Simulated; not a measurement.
# O7As2Pt2, r2SCAN: a self-consistent calculation at fixed positions

Program: an electronic-structure code (development build), plane waves with its own PAW datasets. The cell is a known structure type with other elements put in, then strained and with its atoms displaced. It was generated, and needn't be a real material.

## Input

Lengths are in Å, energies in eV and positions fractional. Keys for the starting density, mixing and convergence are left out.

```yaml
crystal:
  lattice:
    - [3.314692, 4.217716, -0.066754]
    - [3.25622, -4.172461, 0.142677]
    - [1.086542, 0.121637, -4.653228]
  atoms:
    - { symbol: O, position: [0.397267, 0.054073, 0.302024] }
    - { symbol: O, position: [0.932957, 0.63278, 0.717407] }
    - { symbol: O, position: [0.585288, 0.931198, 0.736457] }
    - { symbol: O, position: [0.089965, 0.391659, 0.29666] }
    - { symbol: As, position: [0.233227, 0.226669, 0.115317] }
    - { symbol: As, position: [0.776822, 0.759917, 0.905777] }
    - { symbol: O, position: [0.424438, 0.387442, 0.744731] }
    - { symbol: O, position: [0.593866, 0.585352, 0.23942] }
    - { symbol: O, position: [0.966015, 0.004046, 0.993756] }
    - { symbol: Pt, position: [0.295516, 0.692692, 0.492381] }
    - { symbol: Pt, position: [0.699911, 0.296764, 0.53967] }
kpoints:
  mp_grid: { grid: [4, 4, 4], shift: [0.5, 0.5, 0.5] }
magnetization:
  spin_polarized: false
scf:
  occupations: { method: gaussian, width: 0.0538 }
  lower_state_search: "off"
hamiltonian:
  pseudopotentials: { kind: paw }
  xc: r2scan
basis:
  ecutwfc: 500
```

## Result

- Free energy: -38766.1632 eV per cell, -3524.1967 eV per atom (its zero depends on the PAW datasets)
- Energy extrapolated to zero smearing: -38766.1594 eV per cell
- Valence electrons: 108
- k-points at the start of the run: 32
- Spin: not polarised

Electrons near each atom are the smooth valence density's integral over a sphere (radii in Å: O 0.95, As 1.40, Pt 1.40). The spheres may overlap, only waves up to 11 Å⁻¹ are summed, and the values aren't ionic charges.

| Atom | Electrons |
|---|---|
| O 1 | 5.83 |
| O 2 | 6.27 |
| O 3 | 5.79 |
| O 4 | 6.06 |
| As 5 | 16.50 |
| As 6 | 17.97 |
| O 7 | 5.82 |
| O 8 | 5.79 |
| O 9 | 6.03 |
| Pt 10 | 17.28 |
| Pt 11 | 17.44 |

Long-wave Fourier components of the smooth valence density, as its integral over the cell times exp(-iG·r), in electrons:

| h k l | d, Å | Re | Im |
|---|---|---|---|
| 1 0 0 | 5.101 | -8.90 | 0.30 |
| 0 1 0 | 5.089 | -7.96 | -0.05 |
| 0 0 1 | 4.661 | -8.20 | 2.19 |
| 1 -1 0 | 4.191 | 7.22 | -1.59 |
| 1 0 1 | 3.849 | -7.90 | 3.08 |
| 0 1 1 | 3.708 | 0.28 | 1.31 |
| 0 1 -1 | 3.218 | 26.7 | 1.59 |
| 1 1 0 | 3.208 | -6.48 | 2.27 |
| 1 -1 1 | 3.196 | 44.6 | -3.16 |
| 1 0 -1 | 3.140 | 32.5 | 3.93 |
| 1 -1 -1 | 3.042 | 35.3 | 2.93 |
| 1 1 1 | 2.958 | -42.2 | 2.52 |
| 2 -1 0 | 2.564 | 15.8 | 2.64 |
| 1 -2 0 | 2.559 | 9.33 | 1.24 |

This state isn't known to be the ground state.
